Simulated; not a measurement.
# Lu10Pt6, a composed functional: a self-consistent calculation at fixed positions

Program: an electronic-structure code (development build), plane waves with its own PAW datasets. The cell is a known structure type with other elements put in, at an estimated volume. It was generated, and needn't be a real material.

## Input

Lengths are in Å, energies in eV and positions fractional. Keys for the starting density, mixing and convergence are left out.

```yaml
crystal:
  lattice:
    - [8.481958, 0.0, 0.0]
    - [-4.240979, 7.345595, 0.0]
    - [0.0, 0.0, 6.078237]
  atoms:
    - { symbol: Lu, position: [0.2435, 0.0, 0.25] }
    - { symbol: Lu, position: [0.2435, 0.2435, 0.75] }
    - { symbol: Lu, position: [0.0, 0.2435, 0.25] }
    - { symbol: Lu, position: [0.7565, 0.0, 0.75] }
    - { symbol: Lu, position: [0.7565, 0.7565, 0.25] }
    - { symbol: Lu, position: [0.0, 0.7565, 0.75] }
    - { symbol: Lu, position: [0.3333, 0.6667, 0.0] }
    - { symbol: Lu, position: [0.6666, 0.3333, 0.5] }
    - { symbol: Lu, position: [0.6667, 0.3333, 0.0] }
    - { symbol: Lu, position: [0.3334, 0.6667, 0.5] }
    - { symbol: Pt, position: [0.6031, 0.0, 0.25] }
    - { symbol: Pt, position: [0.6031, 0.6031, 0.75] }
    - { symbol: Pt, position: [0.0, 0.6031, 0.25] }
    - { symbol: Pt, position: [0.3969, 0.0, 0.75] }
    - { symbol: Pt, position: [0.3969, 0.3969, 0.25] }
    - { symbol: Pt, position: [0.0, 0.3969, 0.75] }
kpoints:
  mp_grid: { grid: [3, 3, 3], shift: [0.0, 0.0, 0.5] }
magnetization:
  spin_polarized: false
scf:
  occupations: { method: fermi_dirac }
  lower_state_search: "off"
hamiltonian:
  pseudopotentials: { kind: paw }
  xc: { exchange: { slater: 0.41, b88: 0.59 }, correlation: pbesol }
basis:
  ecutwfc: 420
```

## Result

- Free energy: -220828.3796 eV per cell, -13801.7737 eV per atom (its zero depends on the PAW datasets)
- Energy extrapolated to zero smearing: -220828.1978 eV per cell
- Valence electrons: 358
- k-points at the start of the run: 10
- Spin: not polarised

Electrons near each atom are the smooth valence density's integral over a sphere (radii in Å: Lu 1.40, Pt 1.40). The spheres may overlap, only waves up to 11 Å⁻¹ are summed, and the values aren't ionic charges.

| Atom | Electrons |
|---|---|
| Lu 1 | 22.81 |
| Lu 2 | 22.81 |
| Lu 3 | 22.81 |
| Lu 4 | 22.81 |
| Lu 5 | 22.81 |
| Lu 6 | 22.81 |
| Lu 7 | 22.97 |
| Lu 8 | 22.97 |
| Lu 9 | 22.97 |
| Lu 10 | 22.97 |
| Pt 11 | 16.95 |
| Pt 12 | 16.95 |
| Pt 13 | 16.95 |
| Pt 14 | 16.95 |
| Pt 15 | 16.95 |
| Pt 16 | 16.95 |

Long-wave Fourier components of the smooth valence density, as its integral over the cell times exp(-iG·r), in electrons:

| h k l | d, Å | Re | Im |
|---|---|---|---|
| 0 1 0 | 7.346 | -15.8 | 0.00 |
| 1 0 0 | 7.346 | -15.9 | 0.00 |
| 1 -1 0 | 7.346 | -15.9 | 0.00 |
| 1 0 1 | 4.683 | 0.02 | 0.00 |
| 1 0 -1 | 4.683 | 0.02 | 0.00 |
| 1 -1 1 | 4.683 | -0.02 | 0.00 |
| 1 -1 -1 | 4.683 | -0.02 | 0.00 |
| 1 1 0 | 4.241 | 7.22 | 0.00 |
| 1 -2 0 | 4.241 | 7.22 | 0.00 |
| 2 -1 0 | 4.241 | 7.22 | 0.00 |
| 0 2 0 | 3.673 | -36.5 | 0.00 |
| 2 0 0 | 3.673 | -36.5 | 0.00 |
| 2 -2 0 | 3.673 | -36.5 | 0.00 |
| 1 1 1 | 3.478 | -17.7 | 0.00 |

This state isn't known to be the ground state.
